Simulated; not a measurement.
# Sr2Au2Sn2, r2SCAN: a self-consistent calculation at fixed positions

Program: an electronic-structure code (development build), plane waves with its own PAW datasets. The cell is a known structure type with other elements put in, at an estimated volume, with no exact symmetry. It was generated, and needn't be a real material.

## Input

Lengths are in Å, energies in eV and positions fractional. Keys for the starting density, mixing and convergence are left out.

```yaml
crystal:
  lattice:
    - [2.37250809, 4.11552521, 0.01053546]
    - [-2.36902464, 4.11351397, 0.00431631]
    - [0.01125383, 0.01551644, 8.77252807]
  atoms:
    - { symbol: Sr, position: [0.316419, 0.353481, 0.240252] }
    - { symbol: Sr, position: [0.624311, 0.695438, 0.757855] }
    - { symbol: Au, position: [0.002522, 0.989303, 0.999091] }
    - { symbol: Au, position: [0.012543, 0.004246, 0.498704] }
    - { symbol: Sn, position: [0.350082, 0.317037, 0.75146] }
    - { symbol: Sn, position: [0.678819, 0.667423, 0.2502] }
kpoints:
  mp_grid: { grid: [5, 5, 2], shift: [0.5, 0.5, 0.0] }
magnetization:
  spin_polarized: false
scf:
  occupations: { method: fermi_dirac }
  lower_state_search: "off"
hamiltonian:
  pseudopotentials: { kind: paw }
  xc: r2scan
basis:
  ecutwfc: 500
```

## Result

- Free energy: -45511.3386 eV per cell, -7585.2231 eV per atom (its zero depends on the PAW datasets)
- Energy extrapolated to zero smearing: -45511.2496 eV per cell
- Valence electrons: 86
- k-points at the start of the run: 26
- Spin: not polarised

Electrons near each atom are the smooth valence density's integral over a sphere (radii in Å: Sr 1.40, Au 1.40, Sn 1.40). The spheres may overlap, only waves up to 11 Å⁻¹ are summed, and the values aren't ionic charges.

| Atom | Electrons |
|---|---|
| Sr 1 | 8.26 |
| Sr 2 | 8.28 |
| Au 3 | 17.71 |
| Au 4 | 17.68 |
| Sn 5 | 12.37 |
| Sn 6 | 12.36 |

Long-wave Fourier components of the smooth valence density, as its integral over the cell times exp(-iG·r), in electrons:

| h k l | d, Å | Re | Im |
|---|---|---|---|
| 0 0 1 | 8.773 | 1.08 | -0.04 |
| 0 0 2 | 4.386 | -4.17 | 0.48 |
| 1 1 0 | 4.114 | 12.7 | -0.52 |
| 1 0 0 | 4.110 | 11.8 | -1.75 |
| 0 1 0 | 4.107 | 14.1 | 1.05 |
| 1 1 1 | 3.730 | -6.30 | 3.29 |
| 1 0 1 | 3.727 | 6.81 | -2.63 |
| 0 1 -1 | 3.720 | -7.54 | -1.16 |
| 1 1 -1 | 3.720 | 5.76 | 1.32 |
| 0 1 1 | 3.719 | 6.80 | 3.56 |
| 1 0 -1 | 3.716 | -7.51 | 3.96 |
| 1 1 2 | 3.006 | 37.1 | -0.56 |
| 1 0 2 | 3.005 | 36.2 | -0.83 |
| 0 1 -2 | 2.999 | 35.8 | -0.25 |

This state isn't known to be the ground state.
